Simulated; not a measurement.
# Zn2Mn4O8, a composed functional: a self-consistent calculation at fixed positions

Program: an electronic-structure code (development build), plane waves with its own PAW datasets. The cell is a slab in vacuum. It was generated, and needn't be a real material.

## Input

Lengths are in Å, energies in eV and positions fractional. Keys for the starting density, mixing and convergence are left out.

```yaml
crystal:
  lattice:
    - [5.592149, 0.0, 0.0]
    - [-0.252163, -5.631901, 0.0]
    - [0.0, 0.0, 14.64254]
  atoms:
    - { symbol: Zn, position: [0.320208, 0.307206, 0.199348] }
    - { symbol: Zn, position: [0.342343, 0.810753, 0.041021] }
    - { symbol: Mn, position: [0.821662, 0.082869, 0.1207] }
    - { symbol: Mn, position: [0.071175, 0.831097, 0.281986] }
    - { symbol: Mn, position: [0.805135, 0.593859, 0.122588] }
    - { symbol: Mn, position: [0.573047, 0.839839, 0.274715] }
    - { symbol: O, position: [0.834912, 0.109985, 0.263493] }
    - { symbol: O, position: [0.600453, 0.318009, 0.104707] }
    - { symbol: O, position: [0.822882, 0.662812, 0.273429] }
    - { symbol: O, position: [0.053302, 0.33937, 0.112049] }
    - { symbol: O, position: [0.307578, 0.635297, 0.300602] }
    - { symbol: O, position: [0.570869, 0.83068, 0.128426] }
    - { symbol: O, position: [0.333246, 0.072943, 0.271815] }
    - { symbol: O, position: [0.027843, 0.851355, 0.121521] }
kpoints:
  mp_grid: { grid: [3, 3, 1], shift: [0.5, 0.5, 0.0] }
magnetization:
  spin_polarized: false
scf:
  occupations: { method: fermi_dirac }
  lower_state_search: "off"
hamiltonian:
  pseudopotentials: { kind: paw }
  xc: { exchange: { pbe: 0.28, slater: 0.72 }, correlation: pbe }
basis:
  ecutwfc: 420
```

## Result

- Free energy: -26251.6641 eV per cell, -1875.1189 eV per atom (its zero depends on the PAW datasets)
- Energy extrapolated to zero smearing: -26251.2793 eV per cell
- Valence electrons: 132
- k-points at the start of the run: 5
- Spin: not polarised

Electrons near each atom are the smooth valence density's integral over a sphere (radii in Å: Zn 1.40, Mn 1.40, O 0.95). The spheres may overlap, only waves up to 11 Å⁻¹ are summed, and the values aren't ionic charges.

| Atom | Electrons |
|---|---|
| Zn 1 | 12.01 |
| Zn 2 | 11.38 |
| Mn 3 | 15.67 |
| Mn 4 | 15.91 |
| Mn 5 | 15.19 |
| Mn 6 | 15.53 |
| O 7 | 5.45 |
| O 8 | 5.61 |
| O 9 | 5.77 |
| O 10 | 5.57 |
| O 11 | 5.60 |
| O 12 | 5.69 |
| O 13 | 5.73 |
| O 14 | 5.67 |

Long-wave Fourier components of the smooth valence density, as the integral over the cell of the density times exp(-iG·r), in electrons:

| h k l | d, Å | Re | Im |
|---|---|---|---|
| 0 0 1 | 14.643 | 44.6 | -103 |
| 0 0 2 | 7.321 | -42.9 | -45.1 |
| 0 1 0 | 5.632 | 17.5 | 25.5 |
| 1 0 0 | 5.587 | 1.74 | 8.60 |
| 0 1 1 | 5.256 | 20.0 | -14.0 |
| 0 1 -1 | 5.256 | -17.3 | 15.0 |
| 1 0 1 | 5.220 | 8.51 | 6.66 |
| 1 0 -1 | 5.220 | -6.25 | 12.0 |
| 0 0 3 | 4.881 | -7.18 | 2.44 |
| 0 1 2 | 4.464 | -20.0 | -5.93 |
| 0 1 -2 | 4.464 | 0.40 | -10.8 |
| 1 0 2 | 4.441 | 17.0 | -4.98 |
| 1 0 -2 | 4.441 | -19.7 | 5.63 |
| 1 -1 0 | 4.058 | 0.59 | 2.02 |

This state isn't known to be the ground state. Spin polarisation was switched off, and a magnetic state may lie much lower.
